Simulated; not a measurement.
# Zr2Se2Ge2, a composed functional: a self-consistent calculation at fixed positions

Program: an electronic-structure code (development build), plane waves with its own PAW datasets. The cell is strained, with displaced atoms. It was generated, and needn't be a real material.

## Input

Lengths are in Å, energies in eV and positions fractional. Keys for the starting density, mixing and convergence are left out.

```yaml
crystal:
  lattice:
    - [3.767095, -0.011278, 0.029114]
    - [-0.011278, 3.734293, -0.024376]
    - [0.064976, -0.054401, 7.986746]
  atoms:
    - { symbol: Zr, position: [0.98324, 0.505443, 0.258056] }
    - { symbol: Zr, position: [0.459497, 0.982612, 0.771128] }
    - { symbol: Se, position: [0.022016, 0.536232, 0.624274] }
    - { symbol: Se, position: [0.546616, 0.958271, 0.376589] }
    - { symbol: Ge, position: [0.992947, 0.957715, 0.995122] }
    - { symbol: Ge, position: [0.523779, 0.557526, 0.976982] }
kpoints:
  mp_grid: { grid: [3, 3, 1], shift: [0, 0, 0] }
magnetization:
  spin_polarized: false
scf:
  occupations: { method: gaussian, width: 0.1496 }
hamiltonian:
  pseudopotentials: { kind: paw }
  xc:
    exchange: pbe
    correlation: pbe
    exx: { coeff: 0.272, omega: 0.266 }
basis:
  ecutwfc: 420
```

## Result

The hybrid ran on the mesh above. Its free energy and density were then corrected to a 5×5×3 mesh, by adding the change that a PBE run showed between the two meshes.

- Free energy: -27909.9695 eV per cell, -4651.6616 eV per atom (its zero depends on the PAW datasets)
- Valence electrons: 84
- k-points at the start of the run: 5
- Spin: not polarised

Electrons near each atom are the smooth valence density's integral over a sphere (radii in Å: Zr 1.40, Se 1.40, Ge 1.40). The spheres may overlap, only waves up to 11 Å⁻¹ are summed, and the values aren't ionic charges.

| Atom | Electrons |
|---|---|
| Zr 1 | 9.97 |
| Zr 2 | 10.32 |
| Se 3 | 15.15 |
| Se 4 | 15.19 |
| Ge 5 | 13.49 |
| Ge 6 | 13.56 |

Long-wave Fourier components of the smooth valence density, as its integral over the cell times exp(-iG·r), in electrons:

| h k l | d, Å | Re | Im |
|---|---|---|---|
| 0 0 1 | 7.986 | 5.63 | 2.30 |
| 0 0 2 | 3.993 | 7.01 | 6.65 |
| 1 0 0 | 3.767 | 0.66 | 2.88 |
| 0 1 0 | 3.734 | 0.24 | 13.8 |
| 1 0 1 | 3.428 | 4.51 | 2.20 |
| 0 1 -1 | 3.400 | 2.54 | 6.21 |
| 1 0 -1 | 3.386 | -6.97 | -1.40 |
| 0 1 1 | 3.365 | 0.82 | -1.49 |
| 1 0 2 | 2.762 | -4.45 | -20.6 |
| 0 1 -2 | 2.745 | 2.54 | -14.1 |
| 1 0 -2 | 2.719 | 4.56 | 25.2 |
| 0 1 2 | 2.709 | -0.76 | 23.5 |
| 0 0 3 | 2.662 | 29.5 | 4.87 |
| 1 -1 0 | 2.660 | -10.8 | 2.84 |

This state isn't known to be the ground state.
